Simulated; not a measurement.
# InMn3Au, PBE with spin-orbit coupling: a self-consistent calculation at fixed positions

Program: an electronic-structure code (development build), plane waves with its own PAW datasets. The cell is a known structure type with other elements put in, then strained and with its atoms displaced. It was generated, and needn't be a real material.

## Input

Lengths are in Å, energies in eV and positions fractional. Keys for the starting density, mixing and convergence are left out.

```yaml
crystal:
  lattice:
    - [4.322206, 0.0778, -0.0245]
    - [0.0778, 4.297898, 0.048861]
    - [-0.0245, 0.048861, 4.332562]
  atoms:
    - { symbol: In, position: [0.980964, 0.012462, 0.024147] }
    - { symbol: Mn, position: [0.991988, 0.500575, 0.517858], spin: 4.5, spin_axis: [0.99982, 0.018, -0.00567] }
    - { symbol: Mn, position: [0.509749, 0.974105, 0.52011], spin: 4.5, spin_axis: [0.99982, 0.018, -0.00567] }
    - { symbol: Mn, position: [0.511912, 0.492828, 0.98786], spin: 4.5, spin_axis: [0.99982, 0.018, -0.00567] }
    - { symbol: Au, position: [0.490779, 0.486073, 0.506044] }
kpoints:
  mp_grid: { grid: [4, 4, 4], shift: [0.5, 0.0, 0.5] }
magnetization:
  noncollinear: true
  spin_orbit: true
scf:
  occupations: { method: fermi_dirac }
hamiltonian:
  pseudopotentials: { kind: paw_fr }
  xc: pbe
basis:
  ecutwfc: 420
```

## Result

- Free energy: -30474.9837 eV per cell, -6094.9967 eV per atom (its zero depends on the PAW datasets)
- Energy extrapolated to zero smearing: -30474.9175 eV per cell
- Valence electrons: 77
- k-points at the start of the run: 64
- Spin: spinor wavefunctions
- Total spin moment of the cell: about (1.6, -6.9, 2.0) μB

Electrons near each atom are the smooth valence density's integral over a sphere (radii in Å: In 1.40, Mn 1.40, Au 1.40). The spheres may overlap, only waves up to 11 Å⁻¹ are summed, and the values aren't ionic charges. The spin moments are the program's own, under a smooth weight round each atom that overlaps its neighbours', so an atom can show some of a neighbour's spin and they needn't add up to the total.

| Atom | Electrons | Spin moment (x, y, z), μB |
|---|---|---|
| In 1 | 11.47 | -0.01, 0.05, -0.02 |
| Mn 2 | 15.09 | -0.22, -3.02, -0.19 |
| Mn 3 | 15.16 | 1.38, -0.34, 2.58 |
| Mn 4 | 15.12 | 0.32, -2.95, -0.52 |
| Au 5 | 19.40 | 0.10, -0.42, 0.14 |

Long-wave Fourier components of the smooth valence density, as its integral over the cell times exp(-iG·r), in electrons:

| h k l | d, Å | Re | Im |
|---|---|---|---|
| 0 0 1 | 4.332 | -17.4 | 2.99 |
| 1 0 0 | 4.320 | -17.4 | 2.62 |
| 0 1 0 | 4.295 | -17.5 | -0.56 |
| 1 1 0 | 3.103 | 9.08 | 0.16 |
| 0 1 1 | 3.085 | 8.89 | -4.09 |
| 1 0 -1 | 3.077 | 8.99 | 3.79 |
| 1 0 1 | 3.041 | 8.79 | -1.35 |
| 0 1 -1 | 3.015 | 9.13 | 0.50 |
| 1 -1 0 | 2.992 | 8.82 | 1.65 |
| 1 1 1 | 2.532 | 24.3 | -2.14 |
| 1 1 -1 | 2.513 | 23.8 | 1.99 |
| 1 -1 -1 | 2.490 | 23.3 | 0.87 |
| 1 -1 1 | 2.434 | 23.1 | -3.08 |
| 0 0 2 | 2.166 | 36.7 | -4.80 |

This state isn't known to be the ground state.
